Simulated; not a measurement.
# Si2Y2Ir2, PBE0: a self-consistent calculation at fixed positions

Program: an electronic-structure code (development build), plane waves with its own PAW datasets. The cell is a known structure type with other elements put in, then strained and with its atoms displaced. It was generated, and needn't be a real material.

## Input

Lengths are in Å, energies in eV and positions fractional. Keys for the starting density, mixing and convergence are left out.

```yaml
crystal:
  lattice:
    - [4.280662, 0.011599, 0.007671]
    - [-2.130286, 3.654441, -0.00814]
    - [0.013499, -0.008747, 7.585239]
  atoms:
    - { symbol: Si, position: [0.378845, 0.666783, 0.771196], spin: 0.0 }
    - { symbol: Si, position: [0.727778, 0.358571, 0.277119], spin: 0.0 }
    - { symbol: "Y", position: [0.953492, 0.97187, 0.008058], spin: 0.0 }
    - { symbol: "Y", position: [0.013436, 0.036049, 0.511469], spin: 0.0 }
    - { symbol: Ir, position: [0.364768, 0.699156, 0.238587], spin: 1.0 }
    - { symbol: Ir, position: [0.689875, 0.337071, 0.731677], spin: -1.0 }
kpoints:
  mp_grid: { grid: [3, 3, 1], shift: [0, 0, 0] }
magnetization:
  spin_polarized: true
scf:
  occupations: { method: fermi_dirac }
hamiltonian:
  pseudopotentials: { kind: paw }
  xc: pbe0
basis:
  ecutwfc: 420
```

## Result

The hybrid ran on the mesh above. Its free energy and density were then corrected to a 5×5×3 mesh, by adding the change that a PBE run showed between the two meshes.

- Free energy: -32848.6450 eV per cell, -5474.7742 eV per atom (its zero depends on the PAW datasets)
- Valence electrons: 64
- k-points at the start of the run: 5
- Spin: collinear
- Total spin moment of the cell: about -0.2 μB

Electrons near each atom are the smooth valence density's integral over a sphere (radii in Å: Si 1.40, Y 1.40, Ir 1.40). The spheres may overlap, only waves up to 11 Å⁻¹ are summed, and the values aren't ionic charges. The spin moments are the program's own, from other spheres that don't overlap.

| Atom | Electrons | Spin moment, μB |
|---|---|---|
| Si 1 | 3.57 | -0.02 |
| Si 2 | 3.58 | 0.01 |
| Y 3 | 8.86 | -0.02 |
| Y 4 | 8.88 | -0.01 |
| Ir 5 | 16.15 | 0.03 |
| Ir 6 | 16.15 | -0.08 |

Long-wave Fourier components of the smooth valence density, as its integral over the cell times exp(-iG·r), in electrons:

| h k l | d, Å | Re | Im |
|---|---|---|---|
| 0 0 1 | 7.585 | -0.79 | 0.16 |
| 0 0 2 | 3.793 | -14.1 | -5.07 |
| 1 0 0 | 3.704 | -1.12 | 4.02 |
| 1 -1 0 | 3.686 | -1.97 | 2.85 |
| 0 1 0 | 3.660 | 0.80 | 0.96 |
| 1 0 1 | 3.331 | -16.4 | 2.57 |
| 1 0 -1 | 3.326 | 15.6 | -2.49 |
| 1 -1 1 | 3.321 | 16.3 | 1.62 |
| 1 -1 -1 | 3.310 | -15.3 | 2.15 |
| 0 1 -1 | 3.300 | -17.1 | 6.43 |
| 0 1 1 | 3.293 | 18.1 | 2.53 |
| 1 0 2 | 2.652 | 18.8 | -0.37 |
| 1 -1 2 | 2.649 | 18.3 | 0.81 |
| 1 0 -2 | 2.647 | 17.1 | -0.98 |

This state isn't known to be the ground state.
